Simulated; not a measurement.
# BeY, r2SCAN: a self-consistent calculation at fixed positions

Program: an electronic-structure code (development build), plane waves with its own PAW datasets. The cell is a known structure type with other elements put in, at an estimated volume. It was generated, and needn't be a real material.

## Input

Lengths are in Å, energies in eV and positions fractional. Keys for the starting density, mixing and convergence are left out.

```yaml
crystal:
  lattice:
    - [3.37834, 0.0, 0.0]
    - [0.0, 3.37834, 0.0]
    - [0.0, 0.0, 3.37834]
  atoms:
    - { symbol: Be, position: [0.0, 0.0, 0.0] }
    - { symbol: "Y", position: [0.5, 0.5, 0.5] }
kpoints:
  mp_grid: { grid: [5, 5, 5], shift: [0.0, 0.0, 0.0] }
magnetization:
  spin_polarized: false
scf:
  occupations: { method: fermi_dirac }
  lower_state_search: "off"
hamiltonian:
  pseudopotentials: { kind: paw }
  xc: r2scan
basis:
  ecutwfc: 500
```

## Result

- Free energy: -3952.9309 eV per cell, -1976.4654 eV per atom (its zero depends on the PAW datasets)
- Energy extrapolated to zero smearing: -3952.8931 eV per cell
- Valence electrons: 13
- k-points at the start of the run: 10
- Spin: not polarised

Electrons near each atom are the smooth valence density's integral over a sphere (radii in Å: Be 1.31, Y 1.40). The spheres may overlap, only waves up to 11 Å⁻¹ are summed, and the values aren't ionic charges.

| Atom | Electrons |
|---|---|
| Be 1 | 1.69 |
| Y 2 | 8.93 |

Long-wave Fourier components of the smooth valence density, as its integral over the cell times exp(-iG·r), in electrons:

| h k l | d, Å | Re | Im |
|---|---|---|---|
| 0 0 1 | 3.378 | -5.15 | 0.00 |
| 0 1 0 | 3.378 | -5.15 | 0.00 |
| 1 0 0 | 3.378 | -5.15 | 0.00 |
| 0 1 1 | 2.389 | 4.04 | 0.00 |
| 0 1 -1 | 2.389 | 4.04 | 0.00 |
| 1 0 1 | 2.389 | 4.04 | 0.00 |
| 1 0 -1 | 2.389 | 4.04 | 0.00 |
| 1 1 0 | 2.389 | 4.04 | 0.00 |
| 1 -1 0 | 2.389 | 4.04 | 0.00 |
| 1 1 1 | 1.950 | -2.86 | 0.00 |
| 1 1 -1 | 1.950 | -2.86 | 0.00 |
| 1 -1 1 | 1.950 | -2.86 | 0.00 |
| 1 -1 -1 | 1.950 | -2.86 | 0.00 |
| 0 0 2 | 1.689 | 1.83 | 0.00 |

This state isn't known to be the ground state.
